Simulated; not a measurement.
# N2In4F2, PBEsol: a self-consistent calculation at fixed positions

Program: an electronic-structure code (development build), plane waves with its own PAW datasets. The cell is a known structure type with other elements put in, at an estimated volume, with no exact symmetry. It was generated, and needn't be a real material.

## Input

Lengths are in Å, energies in eV and positions fractional. Keys for the starting density, mixing and convergence are left out.

```yaml
crystal:
  lattice:
    - [0.00753239, 4.73709093, -0.06168695]
    - [4.74255721, 0.00753239, -0.00170512]
    - [2.37708923, 2.44630252, -5.72388446]
  atoms:
    - { symbol: "N", position: [0.511464, 0.47419, 0.011929] }
    - { symbol: "N", position: [0.235815, 0.737307, 0.506597] }
    - { symbol: In, position: [0.147789, 0.168371, 0.682384] }
    - { symbol: In, position: [0.898889, 0.40435, 0.176688] }
    - { symbol: In, position: [0.578672, 0.082869, 0.827888] }
    - { symbol: In, position: [0.824272, 0.825888, 0.342712] }
    - { symbol: F, position: [0.008033, 0.000682, 0.995372] }
    - { symbol: F, position: [0.728432, 0.236546, 0.517988] }
kpoints:
  mp_grid: { grid: [4, 4, 3], shift: [0.5, 0.5, 0.5] }
magnetization:
  spin_polarized: false
scf:
  occupations: { method: fermi_dirac, width: 0.0187 }
  lower_state_search: "off"
hamiltonian:
  pseudopotentials: { kind: paw }
  xc: pbesol
basis:
  ecutwfc: 420
```

## Result

- Free energy: -24445.7582 eV per cell, -3055.7198 eV per atom (its zero depends on the PAW datasets)
- Energy extrapolated to zero smearing: -24445.7564 eV per cell
- Valence electrons: 76
- k-points at the start of the run: 24
- Spin: not polarised

Electrons near each atom are the smooth valence density's integral over a sphere (radii in Å: N 1.02, In 1.40, F 0.96). The spheres may overlap, only waves up to 11 Å⁻¹ are summed, and the values aren't ionic charges.

| Atom | Electrons |
|---|---|
| N 1 | 4.37 |
| N 2 | 4.37 |
| In 3 | 12.12 |
| In 4 | 11.78 |
| In 5 | 12.17 |
| In 6 | 11.74 |
| F 7 | 6.92 |
| F 8 | 6.95 |

Long-wave Fourier components of the smooth valence density, as its integral over the cell times exp(-iG·r), in electrons:

| h k l | d, Å | Re | Im |
|---|---|---|---|
| 0 0 1 | 5.691 | -0.48 | 1.40 |
| 1 0 1 | 4.413 | 11.9 | -11.1 |
| 0 1 1 | 4.379 | 12.4 | 10.9 |
| 0 1 0 | 4.377 | 11.7 | -12.7 |
| 1 0 0 | 4.333 | 10.8 | 13.0 |
| 1 1 1 | 3.356 | 0.13 | -2.25 |
| 1 -1 0 | 3.346 | -0.16 | -0.75 |
| 1 0 2 | 2.999 | -11.8 | -11.2 |
| 0 1 2 | 2.963 | -13.6 | 15.2 |
| 0 1 -1 | 2.962 | -12.5 | -15.2 |
| 1 0 -1 | 2.924 | -12.8 | 9.84 |
| 1 1 2 | 2.915 | 3.21 | -0.15 |
| 1 -1 1 | 2.907 | 2.39 | -1.55 |
| 1 1 0 | 2.867 | 3.41 | 0.25 |

This state isn't known to be the ground state.
